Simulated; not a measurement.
# Li2Ta2I6, r2SCAN: a self-consistent calculation at fixed positions

Program: an electronic-structure code (development build), plane waves with its own PAW datasets. The cell is a known structure type with other elements put in, at an estimated volume. It was generated, and needn't be a real material.

## Input

Lengths are in Å, energies in eV and positions fractional. Keys for the starting density, mixing and convergence are left out.

```yaml
crystal:
  lattice:
    - [3.771893, 6.533103, 0.0]
    - [-3.771893, 6.533103, 0.0]
    - [0.0, -4.355402, 6.72461]
  atoms:
    - { symbol: Li, position: [0.2808, 0.2808, 0.8424] }
    - { symbol: Li, position: [0.7808, 0.7808, 0.3424] }
    - { symbol: Ta, position: [0.0009, 0.0009, 0.0027] }
    - { symbol: Ta, position: [0.5009, 0.5009, 0.5027] }
    - { symbol: I, position: [0.11927, 0.3637, 0.2094] }
    - { symbol: I, position: [0.72643, 0.11927, 0.2094] }
    - { symbol: I, position: [0.3637, 0.72643, 0.2094] }
    - { symbol: I, position: [0.22643, 0.8637, 0.7094] }
    - { symbol: I, position: [0.8637, 0.61927, 0.7094] }
    - { symbol: I, position: [0.61927, 0.22643, 0.7094] }
kpoints:
  mp_grid: { grid: [3, 3, 3], shift: [0.0, 0.0, 0.5] }
magnetization:
  spin_polarized: false
scf:
  occupations: { method: gaussian, width: 0.2027 }
  lower_state_search: "off"
hamiltonian:
  pseudopotentials: { kind: paw }
  xc: r2scan
basis:
  ecutwfc: 500
```

## Result

- Free energy: -65469.2196 eV per cell, -6546.9220 eV per atom (its zero depends on the PAW datasets)
- Energy extrapolated to zero smearing: -65469.1008 eV per cell
- Valence electrons: 134
- k-points at the start of the run: 6
- Spin: not polarised

Electrons near each atom are the smooth valence density's integral over a sphere (radii in Å: Li 1.40, Ta 1.40, I 1.40). The spheres may overlap, only waves up to 11 Å⁻¹ are summed, and the values aren't ionic charges.

| Atom | Electrons |
|---|---|
| Li 1 | 2.30 |
| Li 2 | 2.30 |
| Ta 3 | 11.00 |
| Ta 4 | 11.00 |
| I 5 | 15.15 |
| I 6 | 15.15 |
| I 7 | 15.15 |
| I 8 | 15.15 |
| I 9 | 15.15 |
| I 10 | 15.15 |

Long-wave Fourier components of the smooth valence density, as its integral over the cell times exp(-iG·r), in electrons:

| h k l | d, Å | Re | Im |
|---|---|---|---|
| 0 1 -1 | 5.483 | 28.1 | -6.62 |
| 1 0 -1 | 5.483 | 28.1 | -6.62 |
| 1 1 0 | 5.483 | 28.1 | 6.62 |
| 0 1 1 | 3.992 | 8.76 | -4.34 |
| 1 0 1 | 3.992 | 8.76 | -4.34 |
| 1 1 -2 | 3.992 | 8.76 | 4.34 |
| 1 2 -1 | 3.772 | -13.3 | 0.00 |
| 1 -1 0 | 3.772 | -13.3 | 0.00 |
| 2 1 -1 | 3.772 | -13.3 | 0.00 |
| 0 0 2 | 3.362 | -44.6 | -29.6 |
| 1 2 -2 | 3.290 | -50.2 | 13.1 |
| 1 -1 1 | 3.290 | 50.2 | 13.1 |
| 1 -1 -1 | 3.290 | -50.2 | 13.1 |
| 2 1 -2 | 3.290 | 50.2 | -13.1 |

This state isn't known to be the ground state.
